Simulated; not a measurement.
# Si2UMn2, PBE with spin-orbit coupling: a self-consistent calculation at fixed positions

Program: an electronic-structure code (development build), plane waves with its own PAW datasets. The cell is a known structure type with other elements put in, at an estimated volume. It was generated, and needn't be a real material.

## Input

Lengths are in Å, energies in eV and positions fractional. Keys for the starting density, mixing and convergence are left out.

```yaml
crystal:
  lattice:
    - [0.0, 4.22764415, 0.0]
    - [4.22764415, 0.0, 0.0]
    - [2.11382157, 2.11382157, -4.93375053]
  atoms:
    - { symbol: Si, position: [0.383, 0.383, 0.234] }
    - { symbol: Si, position: [0.617, 0.617, 0.766] }
    - { symbol: U, position: [0.0, 0.0, 0.0], spin: 2, spin_axis: [0.36643, 0.36643, -0.85526] }
    - { symbol: Mn, position: [0.75, 0.25, 0.5], spin: 4.5, spin_axis: [0.36643, 0.36643, -0.85526] }
    - { symbol: Mn, position: [0.25, 0.75, 0.5], spin: 4.5, spin_axis: [0.36643, 0.36643, -0.85526] }
kpoints:
  mp_grid: { grid: [5, 5, 4], shift: [0.5, 0.5, 0.0] }
magnetization:
  noncollinear: true
  spin_orbit: true
scf:
  occupations: { method: fermi_dirac }
hamiltonian:
  pseudopotentials: { kind: paw_fr }
  xc: pbe
basis:
  ecutwfc: 420
```

## Result

- Free energy: -23246.5528 eV per cell, -4649.3106 eV per atom (its zero depends on the PAW datasets)
- Energy extrapolated to zero smearing: -23246.4281 eV per cell
- Valence electrons: 52
- k-points at the start of the run: 33
- Spin: spinor wavefunctions
- Total spin moment of the cell: about (0.0, 0.0, -2.1) μB

Electrons near each atom are the smooth valence density's integral over a sphere (radii in Å: Si 1.40, U 1.40, Mn 1.40). The spheres may overlap, only waves up to 11 Å⁻¹ are summed, and the values aren't ionic charges. The spin moments are the program's own, under a smooth weight round each atom that overlaps its neighbours', so an atom can show some of a neighbour's spin and they needn't add up to the total.

| Atom | Electrons | Spin moment (x, y, z), μB |
|---|---|---|
| Si 1 | 3.64 | 0.00, 0.00, 0.03 |
| Si 2 | 3.64 | 0.00, 0.00, 0.03 |
| U 3 | 10.75 | 0.00, 0.00, 1.48 |
| Mn 4 | 14.52 | 0.00, 0.00, -2.00 |
| Mn 5 | 14.52 | 0.00, 0.00, -2.00 |

Long-wave Fourier components of the smooth valence density, as the integral over the cell of the density times exp(-iG·r), in electrons:

| h k l | d, Å | Re | Im |
|---|---|---|---|
| 0 0 1 | 4.934 | -15.8 | 0.00 |
| 0 1 0 | 3.886 | 4.92 | 0.00 |
| 1 0 0 | 3.886 | 4.92 | 0.00 |
| 0 1 1 | 3.886 | 4.92 | 0.00 |
| 1 0 1 | 3.886 | 4.92 | 0.00 |
| 1 -1 0 | 2.989 | -13.2 | 0.00 |
| 1 1 1 | 2.989 | -13.2 | 0.00 |
| 0 1 -1 | 2.596 | 4.89 | 0.00 |
| 1 0 -1 | 2.596 | 4.89 | 0.00 |
| 0 1 2 | 2.596 | 4.89 | 0.00 |
| 1 0 2 | 2.596 | 4.89 | 0.00 |
| 1 1 0 | 2.557 | 22.7 | 0.00 |
| 1 -1 1 | 2.557 | 22.7 | 0.00 |
| 1 -1 -1 | 2.557 | 22.7 | 0.00 |

A later search on this cell and these settings reached a state 20 meV per atom lower, so the state above isn't the ground state. An open f shell has many self-consistent states, and a run often ends in a higher one.
